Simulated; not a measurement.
# Al4O11La4, r2SCAN: a self-consistent calculation at fixed positions

Program: an electronic-structure code (development build), plane waves with its own PAW datasets. The cell is a crystal's, with a point defect. It was generated, and needn't be a real material.

## Input

Lengths are in Å, energies in eV and positions fractional. Keys for the starting density, mixing and convergence are left out.

```yaml
crystal:
  lattice:
    - [3.84218544, 3.84218544, 0.0]
    - [-3.84218544, 3.84218544, 0.0]
    - [0.0, 0.0, 7.68437089]
  atoms:
    - { symbol: Al, position: [0.0, 0.0, 0.0] }
    - { symbol: Al, position: [0.0, 0.0, 0.5] }
    - { symbol: Al, position: [0.5, 0.5, 0.013988182], spin: 0.5 }
    - { symbol: Al, position: [0.5, 0.5, 0.486011818], spin: 0.5 }
    - { symbol: O, position: [0.25, 0.75, 0.0] }
    - { symbol: O, position: [0.25, 0.75, 0.5] }
    - { symbol: O, position: [0.75, 0.25, 0.0] }
    - { symbol: O, position: [0.75, 0.25, 0.5] }
    - { symbol: O, position: [0.25, 0.25, 0.0] }
    - { symbol: O, position: [0.25, 0.25, 0.5] }
    - { symbol: O, position: [0.75, 0.75, 0.0] }
    - { symbol: O, position: [0.75, 0.75, 0.5] }
    - { symbol: O, position: [0.0, 0.0, 0.25] }
    - { symbol: O, position: [0.0, 0.0, 0.75] }
    - { symbol: O, position: [0.5, 0.5, 0.25] }
    - { symbol: La, position: [0.5, 0.0, 0.25] }
    - { symbol: La, position: [0.5, 0.0, 0.75] }
    - { symbol: La, position: [0.0, 0.5, 0.25] }
    - { symbol: La, position: [0.0, 0.5, 0.75] }
kpoints:
  mp_grid: { grid: [4, 4, 3], shift: [0.5, 0.5, 0.5] }
magnetization:
  spin_polarized: true
scf:
  occupations: { method: fermi_dirac }
hamiltonian:
  pseudopotentials: { kind: paw }
  xc: r2scan
basis:
  ecutwfc: 500
total_charge: 1
```

## Result

- Free energy: -33524.6820 eV per cell, -1764.4569 eV per atom (its zero depends on the PAW datasets)
- Energy extrapolated to zero smearing: -33524.6677 eV per cell
- Valence electrons: 121
- k-points at the start of the run: 6
- Spin: collinear
- Total spin moment of the cell: about 0.9 μB

Electrons near each atom are the smooth valence density's integral over a sphere (radii in Å: Al 1.40, O 0.95, La 1.40). The spheres may overlap, only waves up to 11 Å⁻¹ are summed, and the values aren't ionic charges. The spin moments are the program's own, from other spheres that don't overlap.

| Atom | Electrons | Spin moment, μB |
|---|---|---|
| Al 1 | 3.66 | 0.00 |
| Al 2 | 3.66 | 0.00 |
| Al 3 | 3.55 | 0.01 |
| Al 4 | 3.55 | 0.01 |
| O 5 | 5.79 | 0.02 |
| O 6 | 5.79 | 0.02 |
| O 7 | 5.79 | 0.02 |
| O 8 | 5.79 | 0.02 |
| O 9 | 5.79 | 0.02 |
| O 10 | 5.79 | 0.02 |
| O 11 | 5.79 | 0.02 |
| O 12 | 5.79 | 0.02 |
| O 13 | 5.80 | 0.02 |
| O 14 | 5.80 | 0.00 |
| O 15 | 5.87 | 0.00 |
| La 16 | 8.06 | 0.00 |
| La 17 | 8.07 | 0.05 |
| La 18 | 8.06 | 0.00 |
| La 19 | 8.07 | 0.05 |

Long-wave Fourier components of the smooth valence density, as its integral over the cell times exp(-iG·r), in electrons:

| h k l | d, Å | Re | Im |
|---|---|---|---|
| 0 0 1 | 7.684 | 0.00 | -6.21 |
| 0 1 0 | 5.434 | 5.65 | 0.00 |
| 1 0 0 | 5.434 | 5.65 | 0.00 |
| 0 1 1 | 4.437 | 0.00 | 5.63 |
| 0 1 -1 | 4.437 | 0.00 | -5.63 |
| 1 0 1 | 4.437 | 0.00 | 5.63 |
| 1 0 -1 | 4.437 | 0.00 | -5.63 |
| 0 0 2 | 3.842 | 7.07 | 0.00 |
| 1 1 0 | 3.842 | -3.18 | 0.00 |
| 1 -1 0 | 3.842 | -3.18 | 0.00 |
| 1 1 1 | 3.437 | 0.00 | -5.04 |
| 1 1 -1 | 3.437 | 0.00 | 5.04 |
| 1 -1 1 | 3.437 | 0.00 | -5.04 |
| 1 -1 -1 | 3.437 | 0.00 | 5.04 |

This state isn't known to be the ground state.
